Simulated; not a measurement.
# B4Y2Ir6, RPBE: a self-consistent calculation at fixed positions

Program: an electronic-structure code (development build), plane waves with its own PAW datasets. The cell is a slab in vacuum. It was generated, and needn't be a real material.

## Input

Lengths are in Å, energies in eV and positions fractional. Keys for the starting density, mixing and convergence are left out.

```yaml
crystal:
  lattice:
    - [5.391309, 0.0, 0.0]
    - [0.019912, -3.059282, 0.0]
    - [0.0, 0.0, 20.159185]
  atoms:
    - { symbol: B, position: [0.139526, 0.061211, 0.061368] }
    - { symbol: B, position: [0.730436, 0.976201, 0.288581] }
    - { symbol: B, position: [0.179001, 0.024364, 0.209306] }
    - { symbol: B, position: [0.702257, 0.027646, 0.44073] }
    - { symbol: "Y", position: [0.713681, 0.983195, 0.133416] }
    - { symbol: "Y", position: [0.194654, 0.939259, 0.3574] }
    - { symbol: Ir, position: [0.20703, 0.532483, 0.145276] }
    - { symbol: Ir, position: [0.684933, 0.512873, 0.372026] }
    - { symbol: Ir, position: [0.958317, 0.494235, 0.015307] }
    - { symbol: Ir, position: [0.431541, 0.464808, 0.244193] }
    - { symbol: Ir, position: [0.410613, 0.426037, 0.018368] }
    - { symbol: Ir, position: [0.946671, 0.444588, 0.251871] }
kpoints:
  mp_grid: { grid: [4, 6, 1], shift: [0.5, 0.5, 0.0] }
magnetization:
  spin_polarized: false
scf:
  occupations: { method: cold, width: 0.0358 }
  lower_state_search: "off"
hamiltonian:
  pseudopotentials: { kind: paw }
  xc: rpbe
basis:
  ecutwfc: 420
```

## Result

- Free energy: -80029.8134 eV per cell, -6669.1511 eV per atom (its zero depends on the PAW datasets)
- Energy extrapolated to zero smearing: -80029.8134 eV per cell
- Valence electrons: 136
- k-points at the start of the run: 12
- Spin: not polarised

Electrons near each atom are the smooth valence density's integral over a sphere (radii in Å: B 1.15, Y 1.40, Ir 1.40). The spheres may overlap, only waves up to 11 Å⁻¹ are summed, and the values aren't ionic charges.

| Atom | Electrons |
|---|---|
| B 1 | 3.54 |
| B 2 | 3.24 |
| B 3 | 3.88 |
| B 4 | 2.66 |
| Y 5 | 9.00 |
| Y 6 | 9.00 |
| Ir 7 | 16.74 |
| Ir 8 | 16.29 |
| Ir 9 | 16.22 |
| Ir 10 | 16.53 |
| Ir 11 | 15.98 |
| Ir 12 | 16.75 |

Long-wave Fourier components of the smooth valence density, as its integral over the cell times exp(-iG·r), in electrons:

| h k l | d, Å | Re | Im |
|---|---|---|---|
| 0 0 1 | 20.159 | 32.9 | -86.7 |
| 0 0 2 | 10.080 | -9.50 | -7.39 |
| 0 0 3 | 6.720 | 25.7 | -5.57 |
| 1 0 0 | 5.391 | 2.77 | -4.76 |
| 1 0 1 | 5.208 | 3.68 | -17.1 |
| 1 0 -1 | 5.208 | 9.50 | -14.7 |
| 0 0 4 | 5.040 | 14.4 | -6.19 |
| 1 0 2 | 4.754 | -16.4 | -3.73 |
| 1 0 -2 | 4.754 | 16.4 | 6.74 |
| 1 0 3 | 4.205 | 4.15 | 9.29 |
| 1 0 -3 | 4.205 | -4.14 | 4.40 |
| 0 0 5 | 4.032 | 27.2 | -7.49 |
| 1 0 4 | 3.682 | 5.09 | -7.36 |
| 1 0 -4 | 3.682 | 2.53 | -2.94 |

This state isn't known to be the ground state.
